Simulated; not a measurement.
# F11Hf2VSr, LDA: a self-consistent calculation at fixed positions

Program: an electronic-structure code (development build), plane waves with its own PAW datasets. The cell is a known structure type with other elements put in, then strained and with its atoms displaced. It was generated, and needn't be a real material.

## Input

Lengths are in Å, energies in eV and positions fractional. Keys for the starting density, mixing and convergence are left out.

```yaml
crystal:
  lattice:
    - [4.589648, 3.405826, -0.011869]
    - [4.599043, -3.418482, -0.010641]
    - [3.451828, -0.003469, -7.036164]
  atoms:
    - { symbol: F, position: [0.277503, 0.263082, 0.882318] }
    - { symbol: F, position: [0.732013, 0.72934, 0.135578] }
    - { symbol: Hf, position: [0.50089, 0.491798, 0.768917] }
    - { symbol: Hf, position: [0.480485, 0.513817, 0.232861] }
    - { symbol: V, position: [0.00258, 0.001207, 0.515587] }
    - { symbol: F, position: [0.50004, 0.497712, 0.49116] }
    - { symbol: F, position: [0.227736, 0.807938, 0.687893] }
    - { symbol: F, position: [0.193742, 0.779832, 0.292579] }
    - { symbol: F, position: [0.766337, 0.19784, 0.324573] }
    - { symbol: F, position: [0.810087, 0.209594, 0.69767] }
    - { symbol: F, position: [0.324157, 0.664764, 0.002992] }
    - { symbol: F, position: [0.69365, 0.332733, 0.00874] }
    - { symbol: Sr, position: [0.009268, 0.982942, 0.002239] }
    - { symbol: F, position: [0.251708, 0.255871, 0.346913] }
    - { symbol: F, position: [0.730156, 0.758303, 0.652427] }
kpoints:
  mp_grid: { grid: [4, 4, 3], shift: [0.5, 0.0, 0.0] }
magnetization:
  spin_polarized: false
scf:
  occupations: { method: fermi_dirac, width: 0.0765 }
  lower_state_search: "off"
hamiltonian:
  pseudopotentials: { kind: paw }
  xc: lda
basis:
  ecutwfc: 420
```

## Result

- Free energy: -46007.3740 eV per cell, -3067.1583 eV per atom (its zero depends on the PAW datasets)
- Energy extrapolated to zero smearing: -46007.2374 eV per cell
- Valence electrons: 152
- k-points at the start of the run: 24
- Spin: not polarised

Electrons near each atom are the smooth valence density's integral over a sphere (radii in Å: F 0.96, Hf 1.40, V 1.40, Sr 1.40). The spheres may overlap, only waves up to 11 Å⁻¹ are summed, and the values aren't ionic charges.

| Atom | Electrons |
|---|---|
| F 1 | 6.81 |
| F 2 | 6.78 |
| Hf 3 | 24.48 |
| Hf 4 | 24.66 |
| V 5 | 12.25 |
| F 6 | 6.74 |
| F 7 | 6.73 |
| F 8 | 6.76 |
| F 9 | 6.70 |
| F 10 | 6.73 |
| F 11 | 6.80 |
| F 12 | 6.74 |
| Sr 13 | 8.26 |
| F 14 | 6.72 |
| F 15 | 6.70 |

Long-wave Fourier components of the smooth valence density, as its integral over the cell times exp(-iG·r), in electrons:

| h k l | d, Å | Re | Im |
|---|---|---|---|
| 0 0 1 | 7.028 | 0.65 | -0.35 |
| 0 1 0 | 5.263 | -32.9 | 1.27 |
| 1 0 0 | 5.249 | -33.9 | -2.78 |
| 0 1 1 | 4.934 | -9.91 | 4.09 |
| 1 0 1 | 4.924 | -13.7 | -0.63 |
| 1 1 1 | 4.537 | -0.25 | 0.91 |
| 1 1 0 | 4.120 | 75.1 | 1.40 |
| 0 1 -1 | 3.736 | -13.5 | -1.63 |
| 1 0 -1 | 3.731 | -5.93 | -2.15 |
| 1 1 2 | 3.563 | -24.5 | -3.43 |
| 0 0 2 | 3.514 | -26.5 | -1.73 |
| 1 -1 0 | 3.412 | 53.2 | 2.84 |
| 0 1 2 | 3.399 | 58.7 | -5.61 |
| 1 0 2 | 3.397 | 55.4 | -1.06 |

This state isn't known to be the ground state.
